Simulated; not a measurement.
# TmSnNi4, PBE: a self-consistent calculation at fixed positions

Program: an electronic-structure code (development build), plane waves with its own PAW datasets. The cell is a known structure type with other elements put in, then strained and with its atoms displaced. It was generated, and needn't be a real material.

## Input

Lengths are in Å, energies in eV and positions fractional. Keys for the starting density, mixing and convergence are left out.

```yaml
crystal:
  lattice:
    - [0.056018, 3.373217, 3.644778]
    - [3.61319, 0.05088, 3.649916]
    - [3.580389, 3.345555, 0.08368]
  atoms:
    - { symbol: Tm, position: [0.730649, 0.779824, 0.750635] }
    - { symbol: Sn, position: [0.014156, 0.012249, 0.017822] }
    - { symbol: Ni, position: [0.396308, 0.378274, 0.356212] }
    - { symbol: Ni, position: [0.864771, 0.387947, 0.353411] }
    - { symbol: Ni, position: [0.387243, 0.360794, 0.869222] }
    - { symbol: Ni, position: [0.360478, 0.909936, 0.351732] }
kpoints:
  mp_grid: { grid: [5, 5, 5], shift: [0.0, 0.0, 0.0] }
magnetization:
  spin_polarized: false
scf:
  occupations: { method: fermi_dirac }
  lower_state_search: "off"
hamiltonian:
  pseudopotentials: { kind: paw }
  xc: pbe
basis:
  ecutwfc: 420
```

## Result

- Free energy: -42295.9717 eV per cell, -7049.3286 eV per atom (its zero depends on the PAW datasets)
- Energy extrapolated to zero smearing: -42295.7297 eV per cell
- Valence electrons: 109
- k-points at the start of the run: 63
- Spin: not polarised

Electrons near each atom are the smooth valence density's integral over a sphere (radii in Å: Tm 1.40, Sn 1.40, Ni 1.38). The spheres may overlap, only waves up to 11 Å⁻¹ are summed, and the values aren't ionic charges.

| Atom | Electrons |
|---|---|
| Tm 1 | 21.14 |
| Sn 2 | 12.35 |
| Ni 3 | 17.88 |
| Ni 4 | 17.86 |
| Ni 5 | 17.89 |
| Ni 6 | 17.90 |

Long-wave Fourier components of the smooth valence density, as its integral over the cell times exp(-iG·r), in electrons:

| h k l | d, Å | Re | Im |
|---|---|---|---|
| 1 1 1 | 4.109 | -15.6 | -1.88 |
| 0 1 0 | 4.028 | -6.17 | -6.90 |
| 1 0 0 | 4.027 | -15.7 | -2.29 |
| 0 0 1 | 3.983 | -7.38 | -8.16 |
| 1 1 0 | 3.604 | -8.12 | -0.47 |
| 0 1 1 | 3.568 | -9.27 | 1.62 |
| 1 0 1 | 3.333 | -8.78 | -3.85 |
| 1 2 1 | 2.567 | 20.5 | -0.64 |
| 1 0 -1 | 2.505 | 20.4 | 0.42 |
| 2 1 1 | 2.475 | 20.5 | -0.85 |
| 1 1 2 | 2.443 | 19.4 | -0.49 |
| 1 -1 0 | 2.428 | 20.1 | -4.76 |
| 0 1 -1 | 2.420 | 20.4 | -2.83 |
| 2 2 1 | 2.185 | 24.7 | 23.5 |

This state isn't known to be the ground state.
